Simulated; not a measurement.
# Cu2Se2, r2SCAN +U: a self-consistent calculation at fixed positions

Program: an electronic-structure code (development build), plane waves with its own PAW datasets. The cell is a known structure type with other elements put in, at an estimated volume. It was generated, and needn't be a real material.

## Input

Lengths are in Å, energies in eV and positions fractional. Keys for the starting density, mixing and convergence are left out.

```yaml
crystal:
  lattice:
    - [5.2207564, 2.6103782, 2.6103782]
    - [2.6103782, 5.2207564, 2.6103782]
    - [2.6103782, 2.6103782, 5.2207564]
  atoms:
    - { symbol: Cu, position: [0.0, 0.0, 0.0], spin: 1.0 }
    - { symbol: Cu, position: [0.5, 0.5, 0.5], spin: 1.0 }
    - { symbol: Se, position: [0.25, 0.25, 0.25] }
    - { symbol: Se, position: [0.75, 0.75, 0.75] }
kpoints:
  mp_grid: { grid: [6, 6, 6], shift: [0.5, 0.5, 0.5] }
magnetization:
  spin_polarized: true
scf:
  occupations: { method: fermi_dirac }
hamiltonian:
  pseudopotentials: { kind: paw }
  xc: r2scan
  hubbard:
    projectors: all-electron-ortho-atomic
    sites: [{ species: Cu, l: d, u_eff: 4.24 }]
basis:
  ecutwfc: 500
```

## Result

- Free energy: -24217.9910 eV per cell, -6054.4978 eV per atom (its zero depends on the PAW datasets)
- Energy extrapolated to zero smearing: -24217.9510 eV per cell
- Valence electrons: 70
- k-points at the start of the run: 28
- Spin: collinear, with every site's spin moment under 0.01 μB

Electrons near each atom are the smooth valence density's integral over a sphere (radii in Å: Cu 1.40, Se 1.40). The spheres may overlap, only waves up to 11 Å⁻¹ are summed, and the values aren't ionic charges.

| Atom | Electrons |
|---|---|
| Cu 1 | 18.40 |
| Cu 2 | 18.40 |
| Se 3 | 14.93 |
| Se 4 | 14.93 |

Long-wave Fourier components of the smooth valence density, as the integral over the cell of the density times exp(-iG·r), in electrons:

| h k l | d, Å | Re | Im |
|---|---|---|---|
| 0 1 1 | 3.014 | 7.45 | 0.00 |
| 1 0 1 | 3.014 | 7.45 | 0.00 |
| 1 1 0 | 3.014 | 7.45 | 0.00 |
| 2 2 2 | 3.014 | 7.42 | 0.00 |
| 1 2 1 | 2.610 | 46.9 | 0.00 |
| 1 1 2 | 2.610 | 46.9 | 0.00 |
| 2 1 1 | 2.610 | 46.9 | 0.00 |
| 0 1 -1 | 1.846 | 35.7 | 0.00 |
| 1 -1 0 | 1.846 | 35.7 | 0.00 |
| 1 0 -1 | 1.846 | 35.7 | 0.00 |
| 2 3 3 | 1.846 | 35.8 | 0.00 |
| 3 2 3 | 1.846 | 35.8 | 0.00 |
| 3 3 2 | 1.846 | 35.8 | 0.00 |
| 0 0 2 | 1.574 | 6.46 | 0.00 |

This state isn't known to be the ground state.
